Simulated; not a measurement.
# Li2Rh2Sn8, BLYP: a self-consistent calculation at fixed positions

Program: an electronic-structure code (development build), plane waves with its own PAW datasets. The cell is strained, with displaced atoms. It was generated, and needn't be a real material.

## Input

Lengths are in Å, energies in eV and positions fractional. Keys for the starting density, mixing and convergence are left out.

```yaml
crystal:
  lattice:
    - [-0.081535, 6.690854, 0.052776]
    - [6.513949, -0.081535, -0.066702]
    - [3.273741, 3.259137, -5.757125]
  atoms:
    - { symbol: Li, position: [0.030886, 0.954629, 0.985608] }
    - { symbol: Li, position: [0.463497, 0.477681, 0.01413] }
    - { symbol: Rh, position: [0.229272, 0.253863, 0.520958] }
    - { symbol: Rh, position: [0.711812, 0.761702, 0.570281] }
    - { symbol: Sn, position: [0.720465, 0.535552, 0.242302] }
    - { symbol: Sn, position: [0.491387, 0.019952, 0.290698] }
    - { symbol: Sn, position: [0.06158, 0.217666, 0.252966] }
    - { symbol: Sn, position: [0.193745, 0.745421, 0.229307] }
    - { symbol: Sn, position: [0.854699, 0.354346, 0.693738] }
    - { symbol: Sn, position: [0.998197, 0.790418, 0.705856] }
    - { symbol: Sn, position: [0.479318, 0.97151, 0.72178] }
    - { symbol: Sn, position: [0.30439, 0.472764, 0.721145] }
kpoints:
  mp_grid: { grid: [3, 3, 3], shift: [0.5, 0.5, 0.0] }
magnetization:
  spin_polarized: false
scf:
  occupations: { method: fermi_dirac, width: 0.1322 }
  lower_state_search: "off"
hamiltonian:
  pseudopotentials: { kind: paw }
  xc: blyp
basis:
  ecutwfc: 420
```

## Result

- Free energy: -61568.7184 eV per cell, -5130.7265 eV per atom (its zero depends on the PAW datasets)
- Energy extrapolated to zero smearing: -61568.5906 eV per cell
- Valence electrons: 152
- k-points at the start of the run: 14
- Spin: not polarised

Electrons near each atom are the smooth valence density's integral over a sphere (radii in Å: Li 1.40, Rh 1.40, Sn 1.40). The spheres may overlap, only waves up to 11 Å⁻¹ are summed, and the values aren't ionic charges.

| Atom | Electrons |
|---|---|
| Li 1 | 2.99 |
| Li 2 | 2.96 |
| Rh 3 | 16.43 |
| Rh 4 | 16.54 |
| Sn 5 | 12.23 |
| Sn 6 | 12.30 |
| Sn 7 | 12.34 |
| Sn 8 | 12.36 |
| Sn 9 | 12.37 |
| Sn 10 | 12.44 |
| Sn 11 | 12.48 |
| Sn 12 | 12.37 |

Long-wave Fourier components of the smooth valence density, as its integral over the cell times exp(-iG·r), in electrons:

| h k l | d, Å | Re | Im |
|---|---|---|---|
| 1 0 0 | 5.821 | 2.82 | -9.08 |
| 0 0 1 | 5.749 | -35.8 | 7.30 |
| 1 0 1 | 5.743 | -3.63 | -0.65 |
| 0 1 1 | 5.715 | -8.04 | -0.86 |
| 0 1 0 | 5.618 | -1.31 | 3.82 |
| 1 -1 0 | 4.724 | 7.33 | -1.23 |
| 1 1 1 | 4.610 | 11.4 | -4.01 |
| 1 -1 -1 | 3.696 | -7.27 | -10.3 |
| 1 -1 1 | 3.605 | -21.1 | -1.44 |
| 1 1 2 | 3.603 | -11.3 | 11.8 |
| 1 1 0 | 3.590 | -25.8 | -10.3 |
| 1 0 -1 | 3.348 | 5.27 | -1.16 |
| 2 0 1 | 3.344 | -8.74 | 4.79 |
| 0 1 2 | 3.332 | 10.9 | 1.23 |

This state isn't known to be the ground state.
